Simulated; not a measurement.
# Li2Nb2O4, PBEsol: a self-consistent calculation at fixed positions

Program: an electronic-structure code (development build), plane waves with its own PAW datasets. The cell is a known structure type with other elements put in, at an estimated volume. It was generated, and needn't be a real material.

## Input

Lengths are in Å, energies in eV and positions fractional. Keys for the starting density, mixing and convergence are left out.

```yaml
crystal:
  lattice:
    - [0.79032953, -1.29832759, -2.5014109]
    - [4.6297933, 4.33823147, -2.5014109]
    - [5.42012284, 0.0, 0.0]
  atoms:
    - { symbol: Li, position: [0.0, 0.0, 0.0], spin: 0.0 }
    - { symbol: Li, position: [0.5, 0.5, 0.5], spin: 0.0 }
    - { symbol: Nb, position: [0.25, 0.25, 0.25], spin: 1.0 }
    - { symbol: Nb, position: [0.75, 0.75, 0.75], spin: 1.0 }
    - { symbol: O, position: [0.167, 0.611, 0.055], spin: 0.0 }
    - { symbol: O, position: [0.667, 0.111, 0.555], spin: 0.0 }
    - { symbol: O, position: [0.333, 0.889, 0.445], spin: 0.0 }
    - { symbol: O, position: [0.833, 0.389, 0.945], spin: 0.0 }
kpoints:
  mp_grid: { grid: [6, 4, 5], shift: [0.5, 0.5, 0.0] }
magnetization:
  spin_polarized: true
scf:
  occupations: { method: gaussian, width: 0.1044 }
hamiltonian:
  pseudopotentials: { kind: paw }
  xc: pbesol
basis:
  ecutwfc: 420
```

## Result

- Free energy: -11639.0396 eV per cell, -1454.8799 eV per atom (its zero depends on the PAW datasets)
- Energy extrapolated to zero smearing: -11639.0310 eV per cell
- Valence electrons: 56
- k-points at the start of the run: 60
- Spin: collinear, with every site's spin moment under 0.01 μB

Electrons near each atom are the smooth valence density's integral over a sphere (radii in Å: Li 1.40, Nb 1.40, O 0.95). The spheres may overlap, only waves up to 11 Å⁻¹ are summed, and the values aren't ionic charges.

| Atom | Electrons |
|---|---|
| Li 1 | 2.71 |
| Li 2 | 2.71 |
| Nb 3 | 13.51 |
| Nb 4 | 13.51 |
| O 5 | 6.03 |
| O 6 | 6.03 |
| O 7 | 6.03 |
| O 8 | 6.03 |

Long-wave Fourier components of the smooth valence density, as the integral over the cell of the density times exp(-iG·r), in electrons:

| h k l | d, Å | Re | Im |
|---|---|---|---|
| 0 1 1 | 5.150 | -26.5 | 0.00 |
| 0 2 2 | 2.575 | 6.70 | 0.00 |
| 1 0 1 | 2.501 | -5.13 | 0.00 |
| 1 1 0 | 2.501 | -5.13 | 0.00 |
| 0 2 0 | 2.501 | -5.12 | 0.00 |
| 1 2 1 | 2.409 | -0.47 | 0.00 |
| 1 -1 0 | 2.409 | -0.47 | 0.00 |
| 0 1 -1 | 2.409 | -0.48 | 0.00 |
| 1 0 -1 | 2.119 | 21.5 | 0.00 |
| 1 1 2 | 2.119 | 21.5 | 0.00 |
| 0 3 1 | 2.119 | 21.5 | 0.00 |
| 0 0 2 | 1.960 | 4.96 | 0.00 |
| 1 3 2 | 1.960 | 4.94 | 0.00 |
| 1 -2 -1 | 1.960 | 4.94 | 0.00 |

This state isn't known to be the ground state.
